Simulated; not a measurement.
# PrO6C3H3, PBE: a self-consistent calculation at fixed positions

Program: an electronic-structure code (development build), plane waves with its own PAW datasets. The cell is disordered. It was generated, and needn't be a real material.

## Input

Lengths are in Å, energies in eV and positions fractional. Keys for the starting density, mixing and convergence are left out.

```yaml
crystal:
  lattice:
    - [4.917652, -0.812865, -1.326294]
    - [0.472833, 4.900974, 0.261473]
    - [-0.074177, 0.458118, 5.954119]
  atoms:
    - { symbol: Pr, position: [0.035144, 0.280095, 0.475737] }
    - { symbol: O, position: [0.476481, 0.028208, 0.35612] }
    - { symbol: O, position: [0.606704, 0.015999, 0.698756] }
    - { symbol: O, position: [0.53443, 0.593094, 0.406617] }
    - { symbol: O, position: [0.689141, 0.10251, 0.022598] }
    - { symbol: O, position: [0.394285, 0.806204, 0.098266] }
    - { symbol: O, position: [0.833422, 0.734781, 0.6562] }
    - { symbol: C, position: [0.594525, 0.445953, 0.788647] }
    - { symbol: C, position: [0.994538, 0.899626, 0.965283] }
    - { symbol: C, position: [0.299049, 0.753514, 0.754919] }
    - { symbol: H, position: [0.78101, 0.689018, 0.116825] }
    - { symbol: H, position: [0.71116, 0.851422, 0.286062] }
    - { symbol: H, position: [0.07078, 0.81072, 0.275554] }
kpoints:
  mp_grid: { grid: [4, 4, 3], shift: [0.0, 0.5, 0.5] }
magnetization:
  spin_polarized: false
scf:
  occupations: { method: fermi_dirac }
  lower_state_search: "off"
hamiltonian:
  pseudopotentials: { kind: paw }
  xc: pbe
basis:
  ecutwfc: 420
```

## Result

- Free energy: -11103.5081 eV per cell, -854.1160 eV per atom (its zero depends on the PAW datasets)
- Energy extrapolated to zero smearing: -11103.1965 eV per cell
- Valence electrons: 64
- k-points at the start of the run: 24
- Spin: not polarised

Electrons near each atom are the smooth valence density's integral over a sphere (radii in Å: Pr 1.40, O 0.95, C 1.06, H 0.66). The spheres may overlap, only waves up to 11 Å⁻¹ are summed, and the values aren't ionic charges.

| Atom | Electrons |
|---|---|
| Pr 1 | 10.13 |
| O 2 | 5.30 |
| O 3 | 5.28 |
| O 4 | 5.31 |
| O 5 | 5.32 |
| O 6 | 5.30 |
| O 7 | 5.33 |
| C 8 | 2.99 |
| C 9 | 3.05 |
| C 10 | 3.05 |
| H 11 | 0.48 |
| H 12 | 0.43 |
| H 13 | 0.50 |

Long-wave Fourier components of the smooth valence density, as its integral over the cell times exp(-iG·r), in electrons:

| h k l | d, Å | Re | Im |
|---|---|---|---|
| 0 0 1 | 5.698 | -8.03 | 1.98 |
| 1 0 0 | 4.946 | -9.23 | 7.97 |
| 0 1 0 | 4.885 | 10.1 | 5.83 |
| 1 0 -1 | 4.373 | 2.46 | -2.48 |
| 0 1 1 | 3.930 | 4.77 | 4.32 |
| 1 -1 0 | 3.557 | -5.99 | 8.19 |
| 0 1 -1 | 3.521 | 8.73 | 5.66 |
| 1 -1 -1 | 3.482 | -10.0 | -6.03 |
| 1 1 0 | 3.400 | -2.85 | -3.07 |
| 1 0 1 | 3.313 | -7.93 | 3.97 |
| 1 1 -1 | 3.073 | 16.8 | 7.72 |
| 0 0 2 | 2.849 | 3.35 | -0.29 |
| 1 0 -2 | 2.825 | 3.30 | 2.38 |
| 1 1 1 | 2.787 | 2.09 | 6.12 |

This state isn't known to be the ground state.
